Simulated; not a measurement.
# ZrRh, PBEsol: a self-consistent calculation at fixed positions

Program: an electronic-structure code (development build), plane waves with its own PAW datasets. The cell matches entry 1523579 of the Crystallography Open Database, at 0.987 times its volume per atom.

## Input

Lengths are in Å, energies in eV and positions fractional. Keys for the starting density, mixing and convergence are left out.

```yaml
crystal:
  lattice:
    - [3.28071, 0.0, 0.0]
    - [0.0, 3.28071, 0.0]
    - [0.0, 0.0, 3.28071]
  atoms:
    - { symbol: Zr, position: [0.5, 0.5, 0.5] }
    - { symbol: Rh, position: [0.0, 0.0, 0.0] }
kpoints:
  mp_grid: { grid: [6, 6, 6], shift: [0.0, 0.0, 0.0] }
magnetization:
  spin_polarized: false
scf:
  occupations: { method: fermi_dirac }
  lower_state_search: "off"
hamiltonian:
  pseudopotentials: { kind: paw }
  xc: pbesol
basis:
  ecutwfc: 420
```

## Result

- Free energy: -10468.8993 eV per cell, -5234.4497 eV per atom (its zero depends on the PAW datasets)
- Energy extrapolated to zero smearing: -10468.8711 eV per cell
- Valence electrons: 29
- k-points at the start of the run: 20
- Spin: not polarised

Electrons near each atom are the smooth valence density's integral over a sphere (radii in Å: Zr 1.40, Rh 1.40). The spheres may overlap, only waves up to 11 Å⁻¹ are summed, and the values aren't ionic charges.

| Atom | Electrons |
|---|---|
| Zr 1 | 10.10 |
| Rh 2 | 16.35 |

Long-wave Fourier components of the smooth valence density, as its integral over the cell times exp(-iG·r), in electrons:

| h k l | d, Å | Re | Im |
|---|---|---|---|
| 0 0 1 | 3.281 | 5.01 | 0.00 |
| 0 1 0 | 3.281 | 5.01 | 0.00 |
| 1 0 0 | 3.281 | 5.01 | 0.00 |
| 0 1 1 | 2.320 | 12.3 | 0.00 |
| 0 1 -1 | 2.320 | 12.3 | 0.00 |
| 1 0 1 | 2.320 | 12.3 | 0.00 |
| 1 0 -1 | 2.320 | 12.3 | 0.00 |
| 1 1 0 | 2.320 | 12.3 | 0.00 |
| 1 -1 0 | 2.320 | 12.3 | 0.00 |
| 1 1 1 | 1.894 | 3.19 | 0.00 |
| 1 1 -1 | 1.894 | 3.19 | 0.00 |
| 1 -1 1 | 1.894 | 3.19 | 0.00 |
| 1 -1 -1 | 1.894 | 3.19 | 0.00 |
| 0 0 2 | 1.640 | 6.54 | 0.00 |

This state isn't known to be the ground state.
